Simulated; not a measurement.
# Y2LaRb, a composed functional: a self-consistent calculation at fixed positions

Program: an electronic-structure code (development build), plane waves with its own PAW datasets. The cell is a known structure type with other elements put in, at an estimated volume. It was generated, and needn't be a real material.

## Input

Lengths are in Å, energies in eV and positions fractional. Keys for the starting density, mixing and convergence are left out.

```yaml
crystal:
  lattice:
    - [4.480516, 0.0, 0.0]
    - [-2.240258, 3.880242, 0.0]
    - [0.0, -2.586825, 7.991108]
  atoms:
    - { symbol: "Y", position: [0.2351, 0.4702, 0.7053] }
    - { symbol: "Y", position: [0.7649, 0.5298, 0.2947] }
    - { symbol: La, position: [0.5, 0.0, 0.5] }
    - { symbol: Rb, position: [0.0, 0.0, 0.0] }
kpoints:
  mp_grid: { grid: [3, 3, 1], shift: [0, 0, 0] }
magnetization:
  spin_polarized: false
scf:
  occupations: { method: fermi_dirac, width: 0.0155 }
hamiltonian:
  pseudopotentials: { kind: paw }
  xc:
    exchange: hjs_pbesol
    correlation: pbesol
    exx: { coeff: 0.308, omega: 0.297 }
basis:
  ecutwfc: 420
```

## Result

The hybrid ran on the mesh above. Its free energy and density were then corrected to a 5×5×3 mesh, by adding the change that a PBEsol run showed between the two meshes.

- Free energy: -17061.6635 eV per cell, -4265.4159 eV per atom (its zero depends on the PAW datasets)
- Valence electrons: 42
- k-points at the start of the run: 4
- Spin: not polarised

Electrons near each atom are the smooth valence density's integral over a sphere (radii in Å: Y 1.40, La 1.40, Rb 1.40). The spheres may overlap, only waves up to 11 Å⁻¹ are summed, and the values aren't ionic charges.

| Atom | Electrons |
|---|---|
| Y 1 | 8.89 |
| Y 2 | 8.89 |
| La 3 | 8.51 |
| Rb 4 | 7.53 |

Long-wave Fourier components of the smooth valence density, as its integral over the cell times exp(-iG·r), in electrons:

| h k l | d, Å | Re | Im |
|---|---|---|---|
| 0 0 1 | 7.991 | -6.98 | 0.00 |
| 0 0 2 | 3.996 | -0.05 | 0.00 |
| 0 1 -1 | 3.830 | 0.93 | 0.00 |
| 1 0 0 | 3.830 | 0.94 | 0.00 |
| 1 -1 0 | 3.830 | 0.94 | 0.00 |
| 0 1 0 | 3.692 | -1.93 | 0.00 |
| 1 0 -1 | 3.692 | -1.86 | 0.00 |
| 1 -1 1 | 3.692 | -1.86 | 0.00 |
| 0 1 -2 | 3.257 | 19.2 | 0.00 |
| 1 0 1 | 3.257 | 19.3 | 0.00 |
| 1 -1 -1 | 3.257 | 19.3 | 0.00 |
| 0 1 1 | 3.016 | 5.00 | 0.00 |
| 1 0 -2 | 3.016 | 5.05 | 0.00 |
| 1 -1 2 | 3.016 | 5.05 | 0.00 |

This state isn't known to be the ground state.
